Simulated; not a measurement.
# As2C6N6, r2SCAN: a self-consistent calculation at fixed positions

Program: an electronic-structure code (development build), plane waves with its own PAW datasets. The cell is strained, with displaced atoms. It was generated, and needn't be a real material.

## Input

Lengths are in Å, energies in eV and positions fractional. Keys for the starting density, mixing and convergence are left out.

```yaml
crystal:
  lattice:
    - [4.653799, 3.369261, -0.024967]
    - [4.658121, -3.375018, -0.084079]
    - [1.859382, -0.076047, -8.711462]
  atoms:
    - { symbol: As, position: [0.287323, 0.295685, 0.742831] }
    - { symbol: As, position: [0.70193, 0.711771, 0.262656] }
    - { symbol: C, position: [0.437174, 0.008076, 0.6356] }
    - { symbol: C, position: [0.968863, 0.567802, 0.362667] }
    - { symbol: "N", position: [0.381032, 0.987971, 0.058099] }
    - { symbol: "N", position: [0.004713, 0.627464, 0.945476] }
    - { symbol: C, position: [0.997132, 0.235012, 0.746769] }
    - { symbol: C, position: [0.769809, 0.017178, 0.254259] }
    - { symbol: "N", position: [0.790642, 0.224926, 0.749384] }
    - { symbol: "N", position: [0.781423, 0.211474, 0.239307] }
    - { symbol: "N", position: [0.518921, 0.858939, 0.553559] }
    - { symbol: "N", position: [0.147801, 0.480836, 0.442238] }
    - { symbol: C, position: [0.339424, 0.072496, 0.932863] }
    - { symbol: C, position: [0.91962, 0.651216, 0.06469] }
kpoints:
  mp_grid: { grid: [4, 4, 2], shift: [0.5, 0.0, 0.5] }
magnetization:
  spin_polarized: false
scf:
  occupations: { method: fermi_dirac }
  lower_state_search: "off"
hamiltonian:
  pseudopotentials: { kind: paw }
  xc: r2scan
basis:
  ecutwfc: 500
```

## Result

- Free energy: -13536.8579 eV per cell, -966.9184 eV per atom (its zero depends on the PAW datasets)
- Energy extrapolated to zero smearing: -13536.8579 eV per cell
- Valence electrons: 84
- k-points at the start of the run: 16
- Spin: not polarised

Electrons near each atom are the smooth valence density's integral over a sphere (radii in Å: As 1.40, C 1.06, N 1.02). The spheres may overlap, only waves up to 11 Å⁻¹ are summed, and the values aren't ionic charges.

| Atom | Electrons |
|---|---|
| As 1 | 14.58 |
| As 2 | 14.58 |
| C 3 | 4.64 |
| C 4 | 4.43 |
| N 5 | 5.25 |
| N 6 | 5.41 |
| C 7 | 4.65 |
| C 8 | 4.86 |
| N 9 | 5.14 |
| N 10 | 5.36 |
| N 11 | 5.24 |
| N 12 | 4.99 |
| C 13 | 4.67 |
| C 14 | 4.85 |

Long-wave Fourier components of the smooth valence density, as its integral over the cell times exp(-iG·r), in electrons:

| h k l | d, Å | Re | Im |
|---|---|---|---|
| 0 0 1 | 8.688 | 0.29 | -0.16 |
| 1 0 0 | 5.421 | -0.38 | 3.73 |
| 0 1 0 | 5.408 | -0.29 | -3.25 |
| 0 1 1 | 4.923 | 30.9 | 2.81 |
| 1 0 1 | 4.863 | 31.6 | -3.17 |
| 1 1 0 | 4.542 | -34.1 | -0.99 |
| 1 1 1 | 4.447 | -2.75 | -0.14 |
| 1 0 -1 | 4.374 | -22.5 | 1.18 |
| 0 0 2 | 4.344 | -22.0 | 0.32 |
| 0 1 -1 | 4.319 | -22.4 | -2.07 |
| 1 1 -1 | 3.704 | 4.10 | 0.48 |
| 0 1 2 | 3.655 | 0.26 | 4.74 |
| 1 0 2 | 3.603 | 0.84 | -4.32 |
| 1 1 2 | 3.554 | -5.61 | -0.72 |

This state isn't known to be the ground state.
